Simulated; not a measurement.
# Rh4Bi12, RPBE: a self-consistent calculation at fixed positions

Program: an electronic-structure code (development build), plane waves with its own PAW datasets. The cell is a known structure type with other elements put in, then strained and with its atoms displaced. It was generated, and needn't be a real material.

## Input

Lengths are in Å, energies in eV and positions fractional. Keys for the starting density, mixing and convergence are left out.

```yaml
crystal:
  lattice:
    - [-4.623917, 4.779177, 4.650341]
    - [4.726574, -4.773683, 4.747505]
    - [4.625237, 4.775003, -4.644848]
  atoms:
    - { symbol: Rh, position: [0.518512, 0.524823, 0.518664] }
    - { symbol: Rh, position: [0.997496, 0.003456, 0.503384] }
    - { symbol: Rh, position: [0.507221, 0.011913, 0.007563] }
    - { symbol: Rh, position: [0.995344, 0.498429, 0.001215] }
    - { symbol: Bi, position: [0.481811, 0.153135, 0.338396] }
    - { symbol: Bi, position: [0.809203, 0.161506, 0.655884] }
    - { symbol: Bi, position: [0.509755, 0.86327, 0.667961] }
    - { symbol: Bi, position: [0.187406, 0.870556, 0.334233] }
    - { symbol: Bi, position: [0.337286, 0.491469, 0.149935] }
    - { symbol: Bi, position: [0.665235, 0.794069, 0.149251] }
    - { symbol: Bi, position: [0.659797, 0.503841, 0.859443] }
    - { symbol: Bi, position: [0.326978, 0.173738, 0.850228] }
    - { symbol: Bi, position: [0.1424, 0.338277, 0.491672] }
    - { symbol: Bi, position: [0.163372, 0.677831, 0.817358] }
    - { symbol: Bi, position: [0.860394, 0.654812, 0.505331] }
    - { symbol: Bi, position: [0.835455, 0.32767, 0.172409] }
kpoints:
  mp_grid: { grid: [3, 3, 3], shift: [0.5, 0.0, 0.0] }
magnetization:
  spin_polarized: false
scf:
  occupations: { method: fermi_dirac }
  lower_state_search: "off"
hamiltonian:
  pseudopotentials: { kind: paw }
  xc: rpbe
basis:
  ecutwfc: 420
```

## Result

- Free energy: -174585.5227 eV per cell, -10911.5952 eV per atom (its zero depends on the PAW datasets)
- Energy extrapolated to zero smearing: -174585.4791 eV per cell
- Valence electrons: 248
- k-points at the start of the run: 14
- Spin: not polarised

Electrons near each atom are the smooth valence density's integral over a sphere (radii in Å: Rh 1.40, Bi 1.40). The spheres may overlap, only waves up to 11 Å⁻¹ are summed, and the values aren't ionic charges.

| Atom | Electrons |
|---|---|
| Rh 1 | 16.36 |
| Rh 2 | 16.52 |
| Rh 3 | 16.59 |
| Rh 4 | 16.47 |
| Bi 5 | 13.01 |
| Bi 6 | 12.99 |
| Bi 7 | 12.98 |
| Bi 8 | 13.00 |
| Bi 9 | 12.95 |
| Bi 10 | 12.99 |
| Bi 11 | 13.02 |
| Bi 12 | 12.98 |
| Bi 13 | 12.93 |
| Bi 14 | 12.97 |
| Bi 15 | 12.98 |
| Bi 16 | 13.02 |

Long-wave Fourier components of the smooth valence density, as its integral over the cell times exp(-iG·r), in electrons:

| h k l | d, Å | Re | Im |
|---|---|---|---|
| 1 0 0 | 6.703 | -12.6 | 2.11 |
| 0 1 0 | 6.702 | -10.5 | -1.15 |
| 0 1 -1 | 6.695 | -14.2 | -0.83 |
| 0 0 1 | 6.683 | -10.3 | 0.82 |
| 1 -1 0 | 6.682 | -14.1 | -4.18 |
| 1 0 -1 | 6.556 | -15.8 | 0.80 |
| 1 -1 1 | 4.777 | -46.1 | -3.89 |
| 1 1 -1 | 4.698 | -43.1 | 0.40 |
| 1 -1 -1 | 4.675 | -42.7 | 0.20 |
| 1 0 1 | 3.892 | -16.2 | -0.86 |
| 1 -2 1 | 3.888 | -19.0 | -2.14 |
| 1 1 0 | 3.874 | -13.8 | -6.43 |
| 0 2 -1 | 3.870 | -14.6 | 1.67 |
| 0 1 1 | 3.863 | -16.8 | -1.41 |

This state isn't known to be the ground state.
